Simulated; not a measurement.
# Cs2Zr2Cu2S6, a composed functional: a self-consistent calculation at fixed positions

Program: an electronic-structure code (development build), plane waves with its own PAW datasets. The cell is a known structure type with other elements put in, then strained and with its atoms displaced. It was generated, and needn't be a real material.

## Input

Lengths are in Å, energies in eV and positions fractional. Keys for the starting density, mixing and convergence are left out.

```yaml
crystal:
  lattice:
    - [3.712727, -0.061601, -0.058193]
    - [1.981374, -7.456284, 0.003648]
    - [0.152303, 0.04223, -9.684373]
  atoms:
    - { symbol: Cs, position: [0.747165, 0.51614, 0.753514] }
    - { symbol: Cs, position: [0.243681, 0.482182, 0.248841] }
    - { symbol: Zr, position: [0.981034, 0.995371, 0.00089] }
    - { symbol: Zr, position: [0.010287, 0.005663, 0.497804] }
    - { symbol: Cu, position: [0.46968, 0.072523, 0.759258] }
    - { symbol: Cu, position: [0.535178, 0.930529, 0.248777] }
    - { symbol: S, position: [0.397623, 0.226011, 0.952425] }
    - { symbol: S, position: [0.61241, 0.776083, 0.448001] }
    - { symbol: S, position: [0.607892, 0.778894, 0.05253] }
    - { symbol: S, position: [0.3885, 0.227475, 0.551977] }
    - { symbol: S, position: [0.046998, 0.877046, 0.756286] }
    - { symbol: S, position: [0.936726, 0.125961, 0.251275] }
kpoints:
  mp_grid: { grid: [5, 3, 2], shift: [0.0, 0.5, 0.5] }
magnetization:
  spin_polarized: false
scf:
  occupations: { method: fermi_dirac }
  lower_state_search: "off"
hamiltonian:
  pseudopotentials: { kind: paw }
  xc: { exchange: { slater: 0.2, b88: 0.8 }, correlation: lda }
basis:
  ecutwfc: 420
```

## Result

- Free energy: -38605.3484 eV per cell, -3217.1124 eV per atom (its zero depends on the PAW datasets)
- Energy extrapolated to zero smearing: -38605.3463 eV per cell
- Valence electrons: 116
- k-points at the start of the run: 15
- Spin: not polarised

Electrons near each atom are the smooth valence density's integral over a sphere (radii in Å: Cs 1.40, Zr 1.40, Cu 1.40, S 1.32). The spheres may overlap, only waves up to 11 Å⁻¹ are summed, and the values aren't ionic charges.

| Atom | Electrons |
|---|---|
| Cs 1 | 6.75 |
| Cs 2 | 6.75 |
| Zr 3 | 10.13 |
| Zr 4 | 10.06 |
| Cu 5 | 18.96 |
| Cu 6 | 18.99 |
| S 7 | 5.57 |
| S 8 | 5.52 |
| S 9 | 5.58 |
| S 10 | 5.52 |
| S 11 | 5.56 |
| S 12 | 5.56 |

Long-wave Fourier components of the smooth valence density, as its integral over the cell times exp(-iG·r), in electrons:

| h k l | d, Å | Re | Im |
|---|---|---|---|
| 0 0 1 | 9.681 | 1.67 | -0.41 |
| 0 1 0 | 7.422 | 49.7 | -0.58 |
| 0 1 -1 | 5.918 | -11.8 | 0.73 |
| 0 1 1 | 5.863 | 14.0 | -0.08 |
| 0 0 2 | 4.840 | -22.2 | 2.25 |
| 0 1 -2 | 4.072 | -8.29 | -1.58 |
| 0 1 2 | 4.037 | -7.21 | 1.80 |
| 0 2 0 | 3.711 | 28.9 | -0.02 |
| 1 1 0 | 3.628 | -21.6 | 1.60 |
| 1 0 0 | 3.571 | -20.8 | 1.30 |
| 0 2 -1 | 3.476 | -19.5 | 0.89 |
| 0 2 1 | 3.454 | 21.0 | 0.05 |
| 1 1 1 | 3.429 | -6.10 | 2.41 |
| 1 0 1 | 3.386 | 2.44 | 0.92 |

This state isn't known to be the ground state.
